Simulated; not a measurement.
# Mg6Au2, revPBE: a self-consistent calculation at fixed positions

Program: an electronic-structure code (development build), plane waves with its own PAW datasets. The cell matches entry 1510237 of the Crystallography Open Database, at 1.008 times its volume per atom.

## Input

Lengths are in Å, energies in eV and positions fractional. Keys for the starting density, mixing and convergence are left out.

```yaml
crystal:
  lattice:
    - [4.652514, 0.0, 0.0]
    - [-2.326257, 4.029197, 0.0]
    - [0.0, 0.0, 8.482816]
  atoms:
    - { symbol: Mg, position: [0.3333, 0.6667, 0.583] }
    - { symbol: Mg, position: [0.6666, 0.3333, 0.083] }
    - { symbol: Mg, position: [0.3333, 0.6667, 0.917] }
    - { symbol: Mg, position: [0.6667, 0.3334, 0.417] }
    - { symbol: Au, position: [0.0, 0.0, 0.25] }
    - { symbol: Au, position: [0.0, 0.0, 0.75] }
    - { symbol: Mg, position: [0.3333, 0.6667, 0.25] }
    - { symbol: Mg, position: [0.6666, 0.3333, 0.75] }
kpoints:
  mp_grid: { grid: [5, 5, 2], shift: [0.0, 0.0, 0.5] }
magnetization:
  spin_polarized: false
scf:
  occupations: { method: cold, width: 0.013 }
  lower_state_search: "off"
hamiltonian:
  pseudopotentials: { kind: paw }
  xc: revpbe
basis:
  ecutwfc: 420
```

## Result

- Free energy: -37874.8268 eV per cell, -4734.3533 eV per atom (its zero depends on the PAW datasets)
- Energy extrapolated to zero smearing: -37874.8265 eV per cell
- Valence electrons: 98
- k-points at the start of the run: 25
- Spin: not polarised

Electrons near each atom are the smooth valence density's integral over a sphere (radii in Å: Mg 1.40, Au 1.40). The spheres may overlap, only waves up to 11 Å⁻¹ are summed, and the values aren't ionic charges.

| Atom | Electrons |
|---|---|
| Mg 1 | 8.95 |
| Mg 2 | 8.95 |
| Mg 3 | 8.95 |
| Mg 4 | 8.95 |
| Au 5 | 17.87 |
| Au 6 | 17.87 |
| Mg 7 | 9.21 |
| Mg 8 | 9.21 |

Long-wave Fourier components of the smooth valence density, as its integral over the cell times exp(-iG·r), in electrons:

| h k l | d, Å | Re | Im |
|---|---|---|---|
| 0 0 2 | 4.241 | -29.5 | 0.00 |
| 0 1 0 | 4.029 | 4.96 | 0.00 |
| 1 0 0 | 4.029 | 4.96 | -0.01 |
| 1 -1 0 | 4.029 | 4.95 | -0.01 |
| 0 1 1 | 3.639 | 0.12 | 0.00 |
| 0 1 -1 | 3.639 | -0.12 | 0.00 |
| 1 0 1 | 3.639 | -0.12 | 0.00 |
| 1 0 -1 | 3.639 | 0.11 | 0.00 |
| 1 -1 1 | 3.639 | 0.12 | 0.00 |
| 1 -1 -1 | 3.639 | -0.12 | 0.00 |
| 0 1 2 | 2.921 | -22.8 | 0.00 |
| 0 1 -2 | 2.921 | -22.8 | 0.00 |
| 1 0 2 | 2.921 | -22.8 | 0.00 |
| 1 0 -2 | 2.921 | -22.8 | 0.00 |

This state isn't known to be the ground state.
